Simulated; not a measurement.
# I2Pb2O2, PBE: a self-consistent calculation at fixed positions

Program: an electronic-structure code (development build), plane waves with its own PAW datasets. The cell is a known structure type with other elements put in, then strained and with its atoms displaced. It was generated, and needn't be a real material.

## Input

Lengths are in Å, energies in eV and positions fractional. Keys for the starting density, mixing and convergence are left out.

```yaml
crystal:
  lattice:
    - [4.023015, -0.019865, -0.003643]
    - [-0.019865, 4.001345, -0.005341]
    - [-0.00836, -0.012256, 9.153679]
  atoms:
    - { symbol: I, position: [0.260874, 0.252579, 0.648122] }
    - { symbol: I, position: [0.775415, 0.759791, 0.333678] }
    - { symbol: Pb, position: [0.234221, 0.219206, 0.205111] }
    - { symbol: Pb, position: [0.784602, 0.698308, 0.79397] }
    - { symbol: O, position: [0.759332, 0.287445, 0.005695] }
    - { symbol: O, position: [0.24129, 0.76459, 0.999935] }
kpoints:
  mp_grid: { grid: [5, 5, 2], shift: [0.5, 0.5, 0.0] }
magnetization:
  spin_polarized: false
scf:
  occupations: { method: fermi_dirac }
  lower_state_search: "off"
hamiltonian:
  pseudopotentials: { kind: paw }
  xc: pbe
basis:
  ecutwfc: 420
```

## Result

- Free energy: -39969.0586 eV per cell, -6661.5098 eV per atom (its zero depends on the PAW datasets)
- Energy extrapolated to zero smearing: -39968.9503 eV per cell
- Valence electrons: 74
- k-points at the start of the run: 26
- Spin: not polarised

Electrons near each atom are the smooth valence density's integral over a sphere (radii in Å: I 1.40, Pb 1.40, O 0.95). The spheres may overlap, only waves up to 11 Å⁻¹ are summed, and the values aren't ionic charges.

| Atom | Electrons |
|---|---|
| I 1 | 15.16 |
| I 2 | 15.17 |
| Pb 3 | 11.85 |
| Pb 4 | 11.83 |
| O 5 | 5.31 |
| O 6 | 5.31 |

Long-wave Fourier components of the smooth valence density, as its integral over the cell times exp(-iG·r), in electrons:

| h k l | d, Å | Re | Im |
|---|---|---|---|
| 0 0 1 | 9.154 | 1.35 | -1.18 |
| 0 0 2 | 4.577 | -17.0 | -1.69 |
| 1 0 0 | 4.023 | 4.67 | -0.31 |
| 0 1 0 | 4.001 | -1.35 | -0.22 |
| 1 0 -1 | 3.685 | -2.03 | 2.37 |
| 1 0 1 | 3.680 | 3.71 | -0.19 |
| 0 1 -1 | 3.670 | -4.23 | 6.19 |
| 0 1 1 | 3.663 | 1.76 | -3.94 |
| 0 0 3 | 3.051 | 17.6 | 2.88 |
| 1 0 -2 | 3.024 | 23.8 | -4.52 |
| 1 0 2 | 3.019 | -27.9 | 0.50 |
| 0 1 -2 | 3.016 | 26.3 | -0.66 |
| 0 1 2 | 3.008 | -26.4 | -3.00 |
| 1 -1 0 | 2.851 | 24.0 | -7.10 |

This state isn't known to be the ground state.
